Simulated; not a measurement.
# NiO2S4, r2SCAN: a self-consistent calculation at fixed positions

Program: an electronic-structure code (development build), plane waves with its own PAW datasets. The cell is a known structure type with other elements put in, then strained and with its atoms displaced. It was generated, and needn't be a real material.

## Input

Lengths are in Å, energies in eV and positions fractional. Keys for the starting density, mixing and convergence are left out.

```yaml
crystal:
  lattice:
    - [0.05156, 3.294437, 0.010115]
    - [5.714847, 0.089552, -0.043811]
    - [-2.692367, 1.587511, -5.315704]
  atoms:
    - { symbol: Ni, position: [0.485599, 0.504967, 0.99661] }
    - { symbol: O, position: [0.242377, 0.761348, 0.499317] }
    - { symbol: O, position: [0.742664, 0.245886, 0.481247] }
    - { symbol: S, position: [0.870404, 0.459743, 0.228207] }
    - { symbol: S, position: [0.107359, 0.552314, 0.767051] }
    - { symbol: S, position: [0.377129, 0.941931, 0.24811] }
    - { symbol: S, position: [0.680604, 0.055326, 0.740939] }
kpoints:
  mp_grid: { grid: [6, 4, 4], shift: [0.5, 0.0, 0.0] }
magnetization:
  spin_polarized: false
scf:
  occupations: { method: fermi_dirac }
  lower_state_search: "off"
hamiltonian:
  pseudopotentials: { kind: paw }
  xc: r2scan
basis:
  ecutwfc: 500
```

## Result

- Free energy: -10594.7265 eV per cell, -1513.5324 eV per atom (its zero depends on the PAW datasets)
- Energy extrapolated to zero smearing: -10594.6440 eV per cell
- Valence electrons: 54
- k-points at the start of the run: 48
- Spin: not polarised

Electrons near each atom are the smooth valence density's integral over a sphere (radii in Å: Ni 1.38, O 0.95, S 1.32). The spheres may overlap, only waves up to 11 Å⁻¹ are summed, and the values aren't ionic charges.

| Atom | Electrons |
|---|---|
| Ni 1 | 18.27 |
| O 2 | 5.36 |
| O 3 | 5.34 |
| S 4 | 5.17 |
| S 5 | 5.16 |
| S 6 | 4.96 |
| S 7 | 4.95 |

Long-wave Fourier components of the smooth valence density, as its integral over the cell times exp(-iG·r), in electrons:

| h k l | d, Å | Re | Im |
|---|---|---|---|
| 0 0 1 | 5.341 | 6.43 | -0.28 |
| 0 1 0 | 5.108 | -15.8 | 0.87 |
| 0 1 -1 | 4.966 | -17.6 | 0.84 |
| 1 0 0 | 3.153 | -12.9 | -0.40 |
| 1 0 1 | 3.141 | -13.3 | -0.56 |
| 0 1 1 | 3.068 | -15.0 | 0.26 |
| 0 1 -2 | 2.977 | -13.6 | 1.00 |
| 1 1 0 | 2.892 | 18.1 | 1.09 |
| 0 2 -1 | 2.855 | 16.5 | -1.76 |
| 1 -1 1 | 2.815 | 16.5 | 2.96 |
| 0 0 2 | 2.671 | 12.8 | 1.11 |
| 1 1 1 | 2.556 | -1.79 | 0.65 |
| 0 2 0 | 2.554 | 10.4 | -0.62 |
| 1 1 -1 | 2.531 | 10.8 | 0.13 |

This state isn't known to be the ground state.
